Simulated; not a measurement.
# Ir6Sn2, a composed functional: a self-consistent calculation at fixed positions

Program: an electronic-structure code (development build), plane waves with its own PAW datasets. The cell is a known structure type with other elements put in, at an estimated volume. It was generated, and needn't be a real material.

## Input

Lengths are in Å, energies in eV and positions fractional. Keys for the starting density, mixing and convergence are left out.

```yaml
crystal:
  lattice:
    - [5.711619, 0.0, 0.0]
    - [-2.85581, 4.946413, 0.0]
    - [0.0, 0.0, 4.665207]
  atoms:
    - { symbol: Ir, position: [0.839, 0.678, 0.25] }
    - { symbol: Ir, position: [0.161, 0.839, 0.75] }
    - { symbol: Ir, position: [0.322, 0.161, 0.25] }
    - { symbol: Ir, position: [0.161, 0.322, 0.75] }
    - { symbol: Ir, position: [0.839, 0.161, 0.25] }
    - { symbol: Ir, position: [0.678, 0.839, 0.75] }
    - { symbol: Sn, position: [0.3333, 0.6667, 0.25] }
    - { symbol: Sn, position: [0.6666, 0.3333, 0.75] }
kpoints:
  mp_grid: { grid: [4, 4, 4], shift: [0.0, 0.0, 0.5] }
magnetization:
  spin_polarized: false
scf:
  occupations: { method: fermi_dirac, width: 0.0181 }
  lower_state_search: "off"
hamiltonian:
  pseudopotentials: { kind: paw }
  xc:
    exchange: { pbe: { weight: 1.0, kappa: 1.279, mu: 0.2312 } }
    correlation: pbesol
basis:
  ecutwfc: 420
```

## Result

- Free energy: -83976.4962 eV per cell, -10497.0620 eV per atom (its zero depends on the PAW datasets)
- Energy extrapolated to zero smearing: -83976.4930 eV per cell
- Valence electrons: 130
- k-points at the start of the run: 14
- Spin: not polarised

Electrons near each atom are the smooth valence density's integral over a sphere (radii in Å: Ir 1.40, Sn 1.40). The spheres may overlap, only waves up to 11 Å⁻¹ are summed, and the values aren't ionic charges.

| Atom | Electrons |
|---|---|
| Ir 1 | 15.97 |
| Ir 2 | 15.97 |
| Ir 3 | 15.97 |
| Ir 4 | 15.97 |
| Ir 5 | 15.97 |
| Ir 6 | 15.97 |
| Sn 7 | 12.39 |
| Sn 8 | 12.39 |

Long-wave Fourier components of the smooth valence density, as its integral over the cell times exp(-iG·r), in electrons:

| h k l | d, Å | Re | Im |
|---|---|---|---|
| 0 1 0 | 4.946 | 6.13 | 0.00 |
| 1 0 0 | 4.946 | 6.13 | 0.00 |
| 1 -1 0 | 4.946 | 6.13 | 0.00 |
| 0 1 1 | 3.394 | -2.15 | 0.00 |
| 0 1 -1 | 3.394 | 2.15 | 0.00 |
| 1 0 1 | 3.394 | 2.15 | 0.00 |
| 1 0 -1 | 3.394 | -2.15 | 0.00 |
| 1 -1 1 | 3.394 | -2.15 | 0.00 |
| 1 -1 -1 | 3.394 | 2.15 | 0.00 |
| 1 1 0 | 2.856 | -3.14 | 0.00 |
| 1 -2 0 | 2.856 | -3.14 | 0.00 |
| 2 -1 0 | 2.856 | -3.14 | 0.01 |
| 0 2 0 | 2.473 | -30.4 | 0.00 |
| 2 0 0 | 2.473 | -30.4 | 0.00 |

This state isn't known to be the ground state.
